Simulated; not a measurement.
# Gd2Si4Os6, PBE: a self-consistent calculation at fixed positions

Program: an electronic-structure code (development build), plane waves with its own PAW datasets. The cell is a slab in vacuum. It was generated, and needn't be a real material.

## Input

Lengths are in Å, energies in eV and positions fractional. Keys for the starting density, mixing and convergence are left out.

```yaml
crystal:
  lattice:
    - [6.091018, 0.0, 0.0]
    - [0.06213, 3.274112, 0.0]
    - [0.0, 0.0, 19.943811]
  atoms:
    - { symbol: Gd, position: [0.588231, 0.957387, 0.208566] }
    - { symbol: Gd, position: [0.06413, 0.974144, 0.476713] }
    - { symbol: Si, position: [0.579838, 0.026166, 0.053604] }
    - { symbol: Si, position: [0.064502, 0.941, 0.32291] }
    - { symbol: Si, position: [0.050254, 0.929332, 0.118668] }
    - { symbol: Si, position: [0.585733, 0.009552, 0.412841] }
    - { symbol: Os, position: [0.842554, 0.52058, 0.09411] }
    - { symbol: Os, position: [0.344561, 0.570795, 0.356053] }
    - { symbol: Os, position: [0.334202, 0.446923, 0.082177] }
    - { symbol: Os, position: [0.793241, 0.398446, 0.353311] }
    - { symbol: Os, position: [0.092076, 0.492618, 0.215302] }
    - { symbol: Os, position: [0.577662, 0.427988, 0.481401] }
kpoints:
  mp_grid: { grid: [3, 6, 1], shift: [0.0, 0.5, 0.0] }
magnetization:
  spin_polarized: false
scf:
  occupations: { method: fermi_dirac }
  lower_state_search: "off"
hamiltonian:
  pseudopotentials: { kind: paw }
  xc: pbe
basis:
  ecutwfc: 420
```

## Result

- Free energy: -89492.3434 eV per cell, -7457.6953 eV per atom (its zero depends on the PAW datasets)
- Energy extrapolated to zero smearing: -89491.3898 eV per cell
- Valence electrons: 148
- k-points at the start of the run: 9
- Spin: not polarised

Electrons near each atom are the smooth valence density's integral over a sphere (radii in Å: Gd 1.40, Si 1.40, Os 1.40). The spheres may overlap, only waves up to 11 Å⁻¹ are summed, and the values aren't ionic charges.

| Atom | Electrons |
|---|---|
| Gd 1 | 15.77 |
| Gd 2 | 15.82 |
| Si 3 | 4.12 |
| Si 4 | 4.15 |
| Si 5 | 5.15 |
| Si 6 | 5.55 |
| Os 7 | 15.45 |
| Os 8 | 14.99 |
| Os 9 | 15.04 |
| Os 10 | 15.11 |
| Os 11 | 14.65 |
| Os 12 | 15.15 |

Long-wave Fourier components of the smooth valence density, as its integral over the cell times exp(-iG·r), in electrons:

| h k l | d, Å | Re | Im |
|---|---|---|---|
| 0 0 1 | 19.944 | -16.2 | -87.9 |
| 0 0 2 | 9.972 | 10.9 | -3.80 |
| 0 0 3 | 6.648 | -20.8 | -35.9 |
| 1 0 0 | 6.090 | -2.68 | 3.37 |
| 1 0 1 | 5.824 | 2.87 | -1.13 |
| 1 0 -1 | 5.824 | -1.18 | -2.84 |
| 1 0 2 | 5.197 | -2.15 | -3.02 |
| 1 0 -2 | 5.197 | -1.16 | 3.14 |
| 0 0 4 | 4.986 | -2.96 | 0.15 |
| 1 0 3 | 4.491 | -3.08 | -0.21 |
| 1 0 -3 | 4.491 | -5.51 | -3.82 |
| 0 0 5 | 3.989 | -15.8 | -9.69 |
| 1 0 4 | 3.858 | -0.77 | -2.48 |
| 1 0 -4 | 3.858 | 3.17 | -3.07 |

This state isn't known to be the ground state.
